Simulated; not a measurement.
# Pr4Cu4S8, PBE: a self-consistent calculation at fixed positions

Program: an electronic-structure code (development build), plane waves with its own PAW datasets. The cell is disordered. It was generated, and needn't be a real material.

## Input

Lengths are in Å, energies in eV and positions fractional. Keys for the starting density, mixing and convergence are left out.

```yaml
crystal:
  lattice:
    - [5.599233, -1.164297, -0.816762]
    - [-0.077518, 7.709537, -1.393439]
    - [-0.235863, 0.871815, 7.672397]
  atoms:
    - { symbol: Pr, position: [0.465544, 0.859025, 0.858414] }
    - { symbol: Pr, position: [0.104662, 0.060371, 0.408619] }
    - { symbol: Pr, position: [0.061579, 0.506287, 0.02086] }
    - { symbol: Pr, position: [0.482492, 0.301862, 0.789959] }
    - { symbol: Cu, position: [0.014052, 0.992389, 0.914633] }
    - { symbol: Cu, position: [0.964645, 0.343826, 0.637164] }
    - { symbol: Cu, position: [0.560887, 0.330935, 0.410564] }
    - { symbol: Cu, position: [0.596516, 0.523542, 0.150489] }
    - { symbol: S, position: [0.400509, 0.810116, 0.219523] }
    - { symbol: S, position: [0.859864, 0.798612, 0.124831] }
    - { symbol: S, position: [0.826714, 0.678874, 0.711946] }
    - { symbol: S, position: [0.313281, 0.224257, 0.113181] }
    - { symbol: S, position: [0.692849, 0.022044, 0.581716] }
    - { symbol: S, position: [0.292333, 0.744918, 0.483178] }
    - { symbol: S, position: [0.625594, 0.085476, 0.216439] }
    - { symbol: S, position: [0.920756, 0.56105, 0.418929] }
kpoints:
  mp_grid: { grid: [3, 3, 3], shift: [0.0, 0.0, 0.5] }
magnetization:
  spin_polarized: false
scf:
  occupations: { method: fermi_dirac }
  lower_state_search: "off"
hamiltonian:
  pseudopotentials: { kind: paw }
  xc: pbe
basis:
  ecutwfc: 420
```

## Result

- Free energy: -61457.6634 eV per cell, -3841.1040 eV per atom (its zero depends on the PAW datasets)
- Energy extrapolated to zero smearing: -61456.7575 eV per cell
- Valence electrons: 176
- k-points at the start of the run: 14
- Spin: not polarised

Electrons near each atom are the smooth valence density's integral over a sphere (radii in Å: Pr 1.40, Cu 1.40, S 1.32). The spheres may overlap, only waves up to 11 Å⁻¹ are summed, and the values aren't ionic charges.

| Atom | Electrons |
|---|---|
| Pr 1 | 10.43 |
| Pr 2 | 10.42 |
| Pr 3 | 10.43 |
| Pr 4 | 10.43 |
| Cu 5 | 18.30 |
| Cu 6 | 18.40 |
| Cu 7 | 18.53 |
| Cu 8 | 18.51 |
| S 9 | 5.36 |
| S 10 | 5.37 |
| S 11 | 5.14 |
| S 12 | 5.44 |
| S 13 | 5.20 |
| S 14 | 5.32 |
| S 15 | 5.38 |
| S 16 | 5.30 |

Long-wave Fourier components of the smooth valence density, as its integral over the cell times exp(-iG·r), in electrons:

| h k l | d, Å | Re | Im |
|---|---|---|---|
| 0 1 0 | 7.661 | -9.24 | -19.6 |
| 0 0 1 | 7.539 | 4.57 | -2.28 |
| 0 1 -1 | 5.677 | 1.79 | 10.5 |
| 1 0 0 | 5.555 | -1.06 | 12.2 |
| 0 1 1 | 5.114 | 12.8 | 36.8 |
| 1 0 -1 | 4.998 | -1.73 | -31.8 |
| 1 -1 0 | 4.995 | 12.3 | -19.3 |
| 1 -1 -1 | 4.415 | 41.3 | 17.0 |
| 1 1 0 | 4.123 | 19.1 | -12.9 |
| 1 0 1 | 4.084 | 5.69 | 20.0 |
| 1 1 -1 | 3.989 | -4.90 | 15.1 |
| 1 -1 1 | 3.952 | 3.10 | -10.0 |
| 0 2 0 | 3.830 | 14.9 | 25.1 |
| 0 0 2 | 3.770 | 7.31 | 2.06 |

This state isn't known to be the ground state.
